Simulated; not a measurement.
# BPb2As2S6Sb, PBE: a self-consistent calculation at fixed positions

Program: an electronic-structure code (development build), plane waves with its own PAW datasets. The cell is a crystal's, with a point defect. It was generated, and needn't be a real material.

## Input

Lengths are in Å, energies in eV and positions fractional. Keys for the starting density, mixing and convergence are left out.

```yaml
crystal:
  lattice:
    - [6.759686, -0.023581, 0.001913]
    - [-3.400265, 5.776898, -0.028451]
    - [0.002052, -0.034048, 7.232375]
  atoms:
    - { symbol: B, position: [0.999924, 0.99825, 0.994952] }
    - { symbol: Pb, position: [0.328106, 0.664005, 0.37983] }
    - { symbol: Pb, position: [0.655202, 0.329319, 0.624998] }
    - { symbol: As, position: [0.33747, 0.673452, 0.927098] }
    - { symbol: As, position: [0.671652, 0.331949, 0.078405] }
    - { symbol: S, position: [0.20564, 0.340791, 0.762656] }
    - { symbol: S, position: [0.667543, 0.869209, 0.766858] }
    - { symbol: S, position: [0.145935, 0.806256, 0.768917] }
    - { symbol: S, position: [0.790742, 0.655397, 0.228815] }
    - { symbol: S, position: [0.334385, 0.13282, 0.237509] }
    - { symbol: S, position: [0.864289, 0.205277, 0.226572] }
    - { symbol: Sb, position: [0.913873, 0.902159, 0.54059] }
kpoints:
  mp_grid: { grid: [3, 3, 3], shift: [0.0, 0.5, 0.5] }
magnetization:
  spin_polarized: false
scf:
  occupations: { method: fermi_dirac }
  lower_state_search: "off"
hamiltonian:
  pseudopotentials: { kind: paw }
  xc: pbe
basis:
  ecutwfc: 420
```

## Result

- Free energy: -45573.4846 eV per cell, -3797.7904 eV per atom (its zero depends on the PAW datasets)
- Energy extrapolated to zero smearing: -45573.3971 eV per cell
- Valence electrons: 112
- k-points at the start of the run: 14
- Spin: not polarised

Electrons near each atom are the smooth valence density's integral over a sphere (radii in Å: B 1.15, Pb 1.40, As 1.40, S 1.32, Sb 1.40). The spheres may overlap, only waves up to 11 Å⁻¹ are summed, and the values aren't ionic charges.

| Atom | Electrons |
|---|---|
| B 1 | 2.02 |
| Pb 2 | 11.74 |
| Pb 3 | 11.76 |
| As 4 | 14.20 |
| As 5 | 14.34 |
| S 6 | 5.25 |
| S 7 | 5.51 |
| S 8 | 5.36 |
| S 9 | 5.37 |
| S 10 | 5.21 |
| S 11 | 5.30 |
| Sb 12 | 13.16 |

Long-wave Fourier components of the smooth valence density, as its integral over the cell times exp(-iG·r), in electrons:

| h k l | d, Å | Re | Im |
|---|---|---|---|
| 0 0 1 | 7.232 | 0.03 | 3.29 |
| 1 -1 0 | 5.849 | -5.87 | -1.19 |
| 1 0 0 | 5.814 | -7.86 | 6.10 |
| 0 1 0 | 5.765 | -6.99 | 6.96 |
| 1 -1 1 | 4.560 | -17.2 | 4.73 |
| 1 0 -1 | 4.541 | -13.5 | -6.29 |
| 1 -1 -1 | 4.536 | -8.95 | -2.39 |
| 0 1 -1 | 4.529 | -3.50 | -9.19 |
| 1 0 1 | 4.521 | -6.84 | -2.94 |
| 0 1 1 | 4.487 | -15.9 | -2.64 |
| 0 0 2 | 3.616 | 3.80 | -5.73 |
| 2 -1 0 | 3.380 | 41.2 | 5.18 |
| 1 -2 0 | 3.351 | 39.8 | -5.97 |
| 1 1 0 | 3.331 | 36.5 | 8.54 |

This state isn't known to be the ground state.
